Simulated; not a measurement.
# Ba3Bi3Na3, PBE: a self-consistent calculation at fixed positions

Program: an electronic-structure code (development build), plane waves with its own PAW datasets. The cell matches entry 1535327 of the Crystallography Open Database, at 1.037 times its volume per atom.

## Input

Lengths are in Å, energies in eV and positions fractional. Keys for the starting density, mixing and convergence are left out.

```yaml
crystal:
  lattice:
    - [4.348009, 7.530969, 0.0]
    - [-4.348009, 7.530969, 0.0]
    - [0.0, 0.0, 5.153234]
  atoms:
    - { symbol: Ba, position: [0.4195, 0.5805, 0.0] }
    - { symbol: Ba, position: [0.5805, 0.0, 0.0] }
    - { symbol: Ba, position: [0.0, 0.4195, 0.0] }
    - { symbol: Bi, position: [0.0, 0.0, 0.0] }
    - { symbol: Na, position: [0.241, 0.0, 0.5] }
    - { symbol: Na, position: [0.0, 0.759, 0.5] }
    - { symbol: Na, position: [0.759, 0.241, 0.5] }
    - { symbol: Bi, position: [0.6667, 0.6666, 0.5] }
    - { symbol: Bi, position: [0.3333, 0.3334, 0.5] }
kpoints:
  mp_grid: { grid: [3, 3, 4], shift: [0.0, 0.0, 0.5] }
magnetization:
  spin_polarized: false
scf:
  occupations: { method: fermi_dirac }
  lower_state_search: "off"
hamiltonian:
  pseudopotentials: { kind: paw }
  xc: pbe
basis:
  ecutwfc: 420
```

## Result

- Free energy: -59504.6610 eV per cell, -6611.6290 eV per atom (its zero depends on the PAW datasets)
- Energy extrapolated to zero smearing: -59504.6598 eV per cell
- Valence electrons: 102
- k-points at the start of the run: 8
- Spin: not polarised

Electrons near each atom are the smooth valence density's integral over a sphere (radii in Å: Ba 1.40, Bi 1.40, Na 1.40). The spheres may overlap, only waves up to 11 Å⁻¹ are summed, and the values aren't ionic charges.

| Atom | Electrons |
|---|---|
| Ba 1 | 7.34 |
| Ba 2 | 7.34 |
| Ba 3 | 7.34 |
| Bi 4 | 12.93 |
| Na 5 | 8.26 |
| Na 6 | 8.26 |
| Na 7 | 8.26 |
| Bi 8 | 12.95 |
| Bi 9 | 12.95 |

Long-wave Fourier components of the smooth valence density, as its integral over the cell times exp(-iG·r), in electrons:

| h k l | d, Å | Re | Im |
|---|---|---|---|
| 0 1 0 | 7.531 | 3.22 | 0.00 |
| 1 0 0 | 7.531 | 3.24 | 0.00 |
| 1 1 0 | 7.531 | 3.24 | 0.00 |
| 0 0 1 | 5.153 | -16.0 | 0.00 |
| 1 2 0 | 4.348 | 19.4 | -3.91 |
| 1 -1 0 | 4.348 | 19.4 | -3.91 |
| 2 1 0 | 4.348 | 19.4 | 3.91 |
| 0 1 1 | 4.253 | 9.10 | 0.00 |
| 0 1 -1 | 4.253 | 9.10 | 0.00 |
| 1 0 1 | 4.253 | 9.08 | 0.00 |
| 1 0 -1 | 4.253 | 9.08 | 0.00 |
| 1 1 1 | 4.253 | 9.08 | 0.00 |
| 1 1 -1 | 4.253 | 9.08 | 0.00 |
| 0 2 0 | 3.765 | 2.79 | 0.00 |

This state isn't known to be the ground state.
